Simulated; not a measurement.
# Sr2PdO3, PBE: a self-consistent calculation at fixed positions

Program: an electronic-structure code (development build), plane waves with its own PAW datasets. The cell is strained, with displaced atoms. It was generated, and needn't be a real material.

## Input

Lengths are in Å, energies in eV and positions fractional. Keys for the starting density, mixing and convergence are left out.

```yaml
crystal:
  lattice:
    - [0.050146, 3.43687, -0.038148]
    - [3.892061, 0.056174, 0.027314]
    - [1.926933, 1.815628, -6.300357]
  atoms:
    - { symbol: Sr, position: [0.383949, 0.380517, 0.302278] }
    - { symbol: Sr, position: [0.545225, 0.666392, 0.720431] }
    - { symbol: Pd, position: [0.942695, 0.989489, 0.993761] }
    - { symbol: O, position: [0.945171, 0.476498, 0.994267] }
    - { symbol: O, position: [0.254111, 0.129042, 0.653358] }
    - { symbol: O, position: [0.86375, 0.812133, 0.315427] }
kpoints:
  mp_grid: { grid: [6, 5, 3], shift: [0.0, 0.5, 0.0] }
magnetization:
  spin_polarized: false
scf:
  occupations: { method: fermi_dirac, width: 0.0206 }
  lower_state_search: "off"
hamiltonian:
  pseudopotentials: { kind: paw }
  xc: pbe
basis:
  ecutwfc: 420
```

## Result

- Free energy: -15766.4892 eV per cell, -2627.7482 eV per atom (its zero depends on the PAW datasets)
- Energy extrapolated to zero smearing: -15766.4892 eV per cell
- Valence electrons: 56
- k-points at the start of the run: 46
- Spin: not polarised

Electrons near each atom are the smooth valence density's integral over a sphere (radii in Å: Sr 1.40, Pd 1.40, O 0.95). The spheres may overlap, only waves up to 11 Å⁻¹ are summed, and the values aren't ionic charges.

| Atom | Electrons |
|---|---|
| Sr 1 | 8.31 |
| Sr 2 | 8.47 |
| Pd 3 | 17.75 |
| O 4 | 5.81 |
| O 5 | 5.72 |
| O 6 | 5.64 |

Long-wave Fourier components of the smooth valence density, as the integral over the cell of the density times exp(-iG·r), in electrons:

| h k l | d, Å | Re | Im |
|---|---|---|---|
| 0 0 1 | 6.293 | 12.1 | 0.59 |
| 0 1 0 | 3.732 | 6.52 | 2.22 |
| 0 1 1 | 3.702 | 6.00 | 3.35 |
| 1 0 1 | 3.333 | 19.4 | 4.49 |
| 1 0 0 | 3.295 | 10.0 | 2.75 |
| 0 0 2 | 3.147 | 3.17 | 1.56 |
| 0 1 -1 | 2.874 | 6.16 | -1.54 |
| 0 1 2 | 2.832 | 6.40 | -4.91 |
| 1 0 2 | 2.688 | 13.3 | 8.21 |
| 1 0 -1 | 2.629 | 11.6 | 9.75 |
| 1 1 1 | 2.613 | 20.8 | 1.88 |
| 1 -1 0 | 2.538 | 18.6 | 0.45 |
| 1 1 2 | 2.420 | -2.07 | 2.80 |
| 1 1 0 | 2.407 | 1.78 | 2.97 |

This state isn't known to be the ground state.
